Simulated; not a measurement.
# Ba2Gd2Cu2Se6, PBE: a self-consistent calculation at fixed positions

Program: an electronic-structure code (development build), plane waves with its own PAW datasets. The cell is strained, with displaced atoms. It was generated, and needn't be a real material.

## Input

Lengths are in Å, energies in eV and positions fractional. Keys for the starting density, mixing and convergence are left out.

```yaml
crystal:
  lattice:
    - [4.318194, -0.059824, -0.081068]
    - [2.258426, -7.19108, -0.102049]
    - [0.206729, -0.094478, -10.632822]
  atoms:
    - { symbol: Ba, position: [0.712471, 0.539121, 0.75309] }
    - { symbol: Ba, position: [0.257908, 0.491882, 0.236517] }
    - { symbol: Gd, position: [0.019449, 0.016212, 0.973216] }
    - { symbol: Gd, position: [0.970505, 0.985094, 0.492125] }
    - { symbol: Cu, position: [0.493416, 0.066734, 0.762982] }
    - { symbol: Cu, position: [0.522172, 0.94055, 0.241456] }
    - { symbol: Se, position: [0.379063, 0.267492, 0.936718] }
    - { symbol: Se, position: [0.652128, 0.723731, 0.429984] }
    - { symbol: Se, position: [0.637899, 0.744405, 0.06201] }
    - { symbol: Se, position: [0.378991, 0.266997, 0.562443] }
    - { symbol: Se, position: [0.091778, 0.870315, 0.759822] }
    - { symbol: Se, position: [0.919322, 0.105144, 0.247504] }
kpoints:
  mp_grid: { grid: [5, 3, 2], shift: [0.0, 0.0, 0.0] }
magnetization:
  spin_polarized: false
scf:
  occupations: { method: fermi_dirac }
  lower_state_search: "off"
hamiltonian:
  pseudopotentials: { kind: paw }
  xc: pbe
basis:
  ecutwfc: 420
```

## Result

- Free energy: -76631.9273 eV per cell, -6385.9939 eV per atom (its zero depends on the PAW datasets)
- Energy extrapolated to zero smearing: -76631.0512 eV per cell
- Valence electrons: 190
- k-points at the start of the run: 16
- Spin: not polarised

Electrons near each atom are the smooth valence density's integral over a sphere (radii in Å: Ba 1.40, Gd 1.40, Cu 1.40, Se 1.40). The spheres may overlap, only waves up to 11 Å⁻¹ are summed, and the values aren't ionic charges.

| Atom | Electrons |
|---|---|
| Ba 1 | 7.33 |
| Ba 2 | 7.30 |
| Gd 3 | 15.94 |
| Gd 4 | 15.79 |
| Cu 5 | 18.54 |
| Cu 6 | 18.58 |
| Se 7 | 15.13 |
| Se 8 | 15.07 |
| Se 9 | 15.07 |
| Se 10 | 15.01 |
| Se 11 | 15.26 |
| Se 12 | 15.17 |

Long-wave Fourier components of the smooth valence density, as its integral over the cell times exp(-iG·r), in electrons:

| h k l | d, Å | Re | Im |
|---|---|---|---|
| 0 0 1 | 10.626 | 4.68 | 1.41 |
| 0 1 0 | 7.158 | 65.2 | 2.28 |
| 0 1 1 | 5.983 | 18.8 | -2.01 |
| 0 1 -1 | 5.891 | -11.4 | -2.21 |
| 0 0 2 | 5.313 | -8.13 | 8.74 |
| 0 1 2 | 4.301 | -16.7 | 4.00 |
| 0 1 -2 | 4.233 | -16.5 | -9.29 |
| 1 1 0 | 4.162 | -14.9 | 6.77 |
| 1 0 0 | 4.100 | -20.7 | 4.11 |
| 1 1 1 | 3.931 | -20.2 | -1.97 |
| 1 0 1 | 3.866 | 18.8 | -5.73 |
| 1 1 -1 | 3.822 | 17.1 | -8.64 |
| 1 0 -1 | 3.786 | -23.5 | -3.96 |
| 0 2 0 | 3.579 | 8.84 | -2.12 |

This state isn't known to be the ground state.
